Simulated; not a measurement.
# PtTl3Pd2Y3, a composed functional: a self-consistent calculation at fixed positions

Program: an electronic-structure code (development build), plane waves with its own PAW datasets. The cell is a crystal's, with a point defect. It was generated, and needn't be a real material.

## Input

Lengths are in Å, energies in eV and positions fractional. Keys for the starting density, mixing and convergence are left out.

```yaml
crystal:
  lattice:
    - [3.625581, 6.444686, 0.122488]
    - [-4.016963, 6.67065, 0.230022]
    - [-0.05206, 0.09853, 3.865879]
  atoms:
    - { symbol: Pt, position: [0.99574, 0.98901, 0.376949] }
    - { symbol: Tl, position: [0.224113, 0.756882, 0.054568] }
    - { symbol: Tl, position: [0.788385, 0.98328, 0.996054] }
    - { symbol: Tl, position: [0.023805, 0.20588, 0.013362] }
    - { symbol: Pd, position: [0.328025, 0.350616, 0.966104] }
    - { symbol: Pd, position: [0.685, 0.677391, 0.03232] }
    - { symbol: "Y", position: [0.619787, 0.422699, 0.450374] }
    - { symbol: "Y", position: [0.404907, 0.98825, 0.515048] }
    - { symbol: "Y", position: [0.987731, 0.614849, 0.496737] }
kpoints:
  mp_grid: { grid: [3, 3, 5], shift: [0.5, 0.5, 0.0] }
magnetization:
  spin_polarized: false
scf:
  occupations: { method: methfessel_paxton, width: 0.0952 }
  lower_state_search: "off"
hamiltonian:
  pseudopotentials: { kind: paw }
  xc: { exchange: { pbe: 0.79, rpw86: 0.21 }, correlation: pbe }
basis:
  ecutwfc: 420
```

## Result

- Free energy: -72455.4418 eV per cell, -8050.6046 eV per atom (its zero depends on the PAW datasets)
- Energy extrapolated to zero smearing: -72455.4407 eV per cell
- Valence electrons: 126
- k-points at the start of the run: 23
- Spin: not polarised

Electrons near each atom are the smooth valence density's integral over a sphere (radii in Å: Pt 1.40, Tl 1.40, Pd 1.40, Y 1.40). The spheres may overlap, only waves up to 11 Å⁻¹ are summed, and the values aren't ionic charges.

| Atom | Electrons |
|---|---|
| Pt 1 | 18.22 |
| Tl 2 | 11.93 |
| Tl 3 | 11.96 |
| Tl 4 | 11.84 |
| Pd 5 | 17.24 |
| Pd 6 | 17.42 |
| Y 7 | 8.86 |
| Y 8 | 8.84 |
| Y 9 | 8.98 |

Long-wave Fourier components of the smooth valence density, as its integral over the cell times exp(-iG·r), in electrons:

| h k l | d, Å | Re | Im |
|---|---|---|---|
| 0 1 0 | 6.766 | 8.11 | 6.69 |
| 1 1 0 | 6.543 | 6.72 | 2.57 |
| 1 0 0 | 6.431 | 12.3 | 0.97 |
| 1 2 0 | 3.886 | 21.4 | -2.43 |
| 0 0 1 | 3.861 | 23.2 | -14.1 |
| 1 -1 0 | 3.815 | 30.1 | 0.56 |
| 2 1 0 | 3.695 | 26.4 | -1.19 |
| 0 1 1 | 3.426 | -1.48 | -7.34 |
| 1 1 1 | 3.402 | -13.1 | -9.35 |
| 0 2 0 | 3.383 | 3.49 | 1.75 |
| 1 0 1 | 3.316 | -2.06 | -10.4 |
| 1 0 -1 | 3.304 | -9.35 | 7.22 |
| 0 1 -1 | 3.285 | -13.9 | 6.09 |
| 2 2 0 | 3.271 | 2.30 | 3.88 |

This state isn't known to be the ground state.
